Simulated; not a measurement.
# Mn2Se4Cs4, PBE: a self-consistent calculation at fixed positions

Program: an electronic-structure code (development build), plane waves with its own PAW datasets. The cell is a known structure type with other elements put in, then strained and with its atoms displaced. It was generated, and needn't be a real material.

## Input

Lengths are in Å, energies in eV and positions fractional. Keys for the starting density, mixing and convergence are left out.

```yaml
crystal:
  lattice:
    - [-0.051898, -0.014091, 6.500039]
    - [7.714905, 0.103576, -0.061405]
    - [3.977444, 7.032689, -3.295859]
  atoms:
    - { symbol: Mn, position: [0.258339, 0.996947, 0.990713] }
    - { symbol: Mn, position: [0.729173, 0.978678, 0.999784] }
    - { symbol: Se, position: [0.883906, 0.281315, 0.805534] }
    - { symbol: Se, position: [0.09829, 0.749201, 0.182705] }
    - { symbol: Se, position: [0.600745, 0.066906, 0.182093] }
    - { symbol: Se, position: [0.428809, 0.919019, 0.81009] }
    - { symbol: Cs, position: [0.163637, 0.164961, 0.310045] }
    - { symbol: Cs, position: [0.841217, 0.813347, 0.707013] }
    - { symbol: Cs, position: [0.354301, 0.497166, 0.702347] }
    - { symbol: Cs, position: [0.650192, 0.490293, 0.298285] }
kpoints:
  mp_grid: { grid: [3, 3, 3], shift: [0.5, 0.5, 0.5] }
magnetization:
  spin_polarized: false
scf:
  occupations: { method: fermi_dirac }
  lower_state_search: "off"
hamiltonian:
  pseudopotentials: { kind: paw }
  xc: pbe
basis:
  ecutwfc: 420
```

## Result

- Free energy: -52362.5151 eV per cell, -5236.2515 eV per atom (its zero depends on the PAW datasets)
- Energy extrapolated to zero smearing: -52362.2881 eV per cell
- Valence electrons: 130
- k-points at the start of the run: 14
- Spin: not polarised

Electrons near each atom are the smooth valence density's integral over a sphere (radii in Å: Mn 1.40, Se 1.40, Cs 1.40). The spheres may overlap, only waves up to 11 Å⁻¹ are summed, and the values aren't ionic charges.

| Atom | Electrons |
|---|---|
| Mn 1 | 14.34 |
| Mn 2 | 14.60 |
| Se 3 | 14.97 |
| Se 4 | 15.08 |
| Se 5 | 15.09 |
| Se 6 | 15.18 |
| Cs 7 | 6.70 |
| Cs 8 | 6.71 |
| Cs 9 | 6.70 |
| Cs 10 | 6.70 |

Long-wave Fourier components of the smooth valence density, as its integral over the cell times exp(-iG·r), in electrons:

| h k l | d, Å | Re | Im |
|---|---|---|---|
| 0 0 1 | 6.972 | 42.0 | 1.82 |
| 0 1 1 | 6.827 | 41.9 | 1.15 |
| 0 1 0 | 6.673 | 43.2 | 3.42 |
| 1 0 -1 | 5.900 | -0.59 | 3.54 |
| 1 0 0 | 5.882 | -5.45 | 3.51 |
| 1 -1 -1 | 5.009 | -0.88 | 3.22 |
| 1 1 0 | 4.931 | -2.54 | -0.49 |
| 1 -1 -2 | 4.108 | 23.6 | -0.56 |
| 1 1 1 | 4.053 | 22.0 | -1.04 |
| 1 -1 0 | 4.029 | -29.1 | -0.26 |
| 0 1 2 | 4.029 | 28.8 | 0.79 |
| 1 1 -1 | 4.000 | -29.7 | 3.68 |
| 0 1 -1 | 3.934 | 28.0 | 5.67 |
| 0 2 1 | 3.856 | -10.8 | 4.43 |

This state isn't known to be the ground state.
